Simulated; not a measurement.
# Fe2O2Br2, r2SCAN50: a self-consistent calculation at fixed positions

Program: an electronic-structure code (development build), plane waves with its own PAW datasets. The cell is a known structure type with other elements put in, at an estimated volume. It was generated, and needn't be a real material.

## Input

Lengths are in Å, energies in eV and positions fractional. Keys for the starting density, mixing and convergence are left out.

```yaml
crystal:
  lattice:
    - [3.765845, 0.0, 0.0]
    - [0.0, 3.467521, 0.0]
    - [0.0, 0.0, 8.481354]
  atoms:
    - { symbol: Fe, position: [0.25, 0.75, 0.1108], spin: 4.0 }
    - { symbol: Fe, position: [0.75, 0.25, 0.8892], spin: 4.0 }
    - { symbol: O, position: [0.25, 0.25, 0.945] }
    - { symbol: O, position: [0.75, 0.75, 0.055] }
    - { symbol: Br, position: [0.25, 0.25, 0.328] }
    - { symbol: Br, position: [0.75, 0.75, 0.672] }
kpoints:
  mp_grid: { grid: [5, 5, 2], shift: [0, 0, 0] }
magnetization:
  spin_polarized: true
scf:
  occupations: { method: fermi_dirac }
hamiltonian:
  pseudopotentials: { kind: paw }
  xc: r2scan50
basis:
  ecutwfc: 500
```

## Result

- Free energy: -15688.3716 eV per cell, -2614.7286 eV per atom (its zero depends on the PAW datasets)
- Energy extrapolated to zero smearing: -15688.3716 eV per cell
- Valence electrons: 58
- k-points at the start of the run: 18
- Spin: collinear
- Total spin moment of the cell: about 10.0 μB

Electrons near each atom are the smooth valence density's integral over a sphere (radii in Å: Fe 1.40, O 0.95, Br 1.40). The spheres may overlap, only waves up to 11 Å⁻¹ are summed, and the values aren't ionic charges. The spin moments are the program's own, from other spheres that don't overlap.

| Atom | Electrons | Spin moment, μB |
|---|---|---|
| Fe 1 | 15.25 | 4.17 |
| Fe 2 | 15.25 | 4.17 |
| O 3 | 5.82 | 0.32 |
| O 4 | 5.82 | 0.32 |
| Br 5 | 6.17 | 0.16 |
| Br 6 | 6.17 | 0.16 |

Long-wave Fourier components of the smooth valence density, as its integral over the cell times exp(-iG·r), in electrons:

| h k l | d, Å | Re | Im |
|---|---|---|---|
| 0 0 1 | 8.481 | 28.0 | 0.00 |
| 0 0 2 | 4.241 | 7.57 | 0.00 |
| 1 0 1 | 3.442 | -18.1 | 0.00 |
| 1 0 -1 | 3.442 | 18.1 | 0.00 |
| 0 1 1 | 3.210 | 12.1 | 0.00 |
| 0 1 -1 | 3.210 | -12.1 | 0.00 |
| 0 0 3 | 2.827 | -1.05 | 0.00 |
| 1 0 2 | 2.816 | -11.3 | 0.00 |
| 1 0 -2 | 2.816 | 11.3 | 0.00 |
| 0 1 2 | 2.684 | 29.5 | 0.00 |
| 0 1 -2 | 2.684 | -29.5 | 0.00 |
| 1 1 0 | 2.551 | 7.99 | 0.00 |
| 1 -1 0 | 2.551 | -7.99 | 0.00 |
| 1 1 1 | 2.443 | 9.21 | 0.00 |

This state isn't known to be the ground state. A hybrid can settle in a wrong state on a partly filled d or f shell, so these values are doubtful.
